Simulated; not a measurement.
# O6PtPb2H6, r2SCAN: a self-consistent calculation at fixed positions

Program: an electronic-structure code (development build), plane waves with its own PAW datasets. The cell is a known structure type with other elements put in, then strained and with its atoms displaced. It was generated, and needn't be a real material.

## Input

Lengths are in Å, energies in eV and positions fractional. Keys for the starting density, mixing and convergence are left out.

```yaml
crystal:
  lattice:
    - [3.087487, 5.26019, 0.155856]
    - [-3.127619, 5.28336, 0.086776]
    - [0.056333, 0.114234, 4.879009]
  atoms:
    - { symbol: O, position: [0.297144, 0.726063, 0.255422] }
    - { symbol: O, position: [0.96754, 0.304788, 0.262646] }
    - { symbol: O, position: [0.725677, 0.985279, 0.25945] }
    - { symbol: O, position: [0.711529, 0.265392, 0.747035] }
    - { symbol: O, position: [0.018882, 0.710593, 0.750208] }
    - { symbol: O, position: [0.287635, 0.011563, 0.745824] }
    - { symbol: Pt, position: [0.99718, 0.004371, 0.002087] }
    - { symbol: Pb, position: [0.317983, 0.343048, 0.999499] }
    - { symbol: Pb, position: [0.666155, 0.658479, 0.005317] }
    - { symbol: H, position: [0.354702, 0.792697, 0.414328] }
    - { symbol: H, position: [0.858936, 0.346243, 0.409456] }
    - { symbol: H, position: [0.804051, 0.857109, 0.406533] }
    - { symbol: H, position: [0.654492, 0.20013, 0.606854] }
    - { symbol: H, position: [0.14548, 0.652679, 0.595149] }
    - { symbol: H, position: [0.204562, 0.14983, 0.5975] }
kpoints:
  mp_grid: { grid: [4, 4, 4], shift: [0.0, 0.5, 0.0] }
magnetization:
  spin_polarized: false
scf:
  occupations: { method: methfessel_paxton, width: 0.0869 }
  lower_state_search: "off"
hamiltonian:
  pseudopotentials: { kind: paw }
  xc: r2scan
basis:
  ecutwfc: 500
```

## Result

- Free energy: -39880.6849 eV per cell, -2658.7123 eV per atom (its zero depends on the PAW datasets)
- Energy extrapolated to zero smearing: -39880.6844 eV per cell
- Valence electrons: 88
- k-points at the start of the run: 32
- Spin: not polarised

Electrons near each atom are the smooth valence density's integral over a sphere (radii in Å: O 0.95, Pt 1.40, Pb 1.40, H 0.66). The spheres may overlap, only waves up to 11 Å⁻¹ are summed, and the values aren't ionic charges.

| Atom | Electrons |
|---|---|
| O 1 | 5.78 |
| O 2 | 5.91 |
| O 3 | 5.81 |
| O 4 | 5.85 |
| O 5 | 5.82 |
| O 6 | 5.77 |
| Pt 7 | 17.01 |
| Pb 8 | 11.87 |
| Pb 9 | 11.89 |
| H 10 | 0.89 |
| H 11 | 1.24 |
| H 12 | 0.97 |
| H 13 | 1.07 |
| H 14 | 1.00 |
| H 15 | 0.88 |

Long-wave Fourier components of the smooth valence density, as its integral over the cell times exp(-iG·r), in electrons:

| h k l | d, Å | Re | Im |
|---|---|---|---|
| 0 1 0 | 5.372 | 9.92 | -0.16 |
| 1 0 0 | 5.333 | 11.3 | 0.42 |
| 1 1 0 | 5.267 | 11.2 | -0.50 |
| 0 0 1 | 4.874 | 30.8 | -0.38 |
| 1 0 1 | 3.678 | 6.41 | -0.48 |
| 1 1 1 | 3.663 | 0.73 | -0.52 |
| 0 1 1 | 3.617 | 4.29 | 0.69 |
| 0 1 -1 | 3.603 | 0.22 | -0.76 |
| 1 0 -1 | 3.523 | 1.25 | -0.19 |
| 1 1 -1 | 3.497 | 5.94 | 0.02 |
| 1 -1 0 | 3.107 | 11.8 | 1.54 |
| 1 2 0 | 3.068 | 13.9 | 0.80 |
| 2 1 0 | 3.046 | 13.5 | 2.27 |
| 0 2 0 | 2.686 | -3.69 | -0.09 |

This state isn't known to be the ground state.
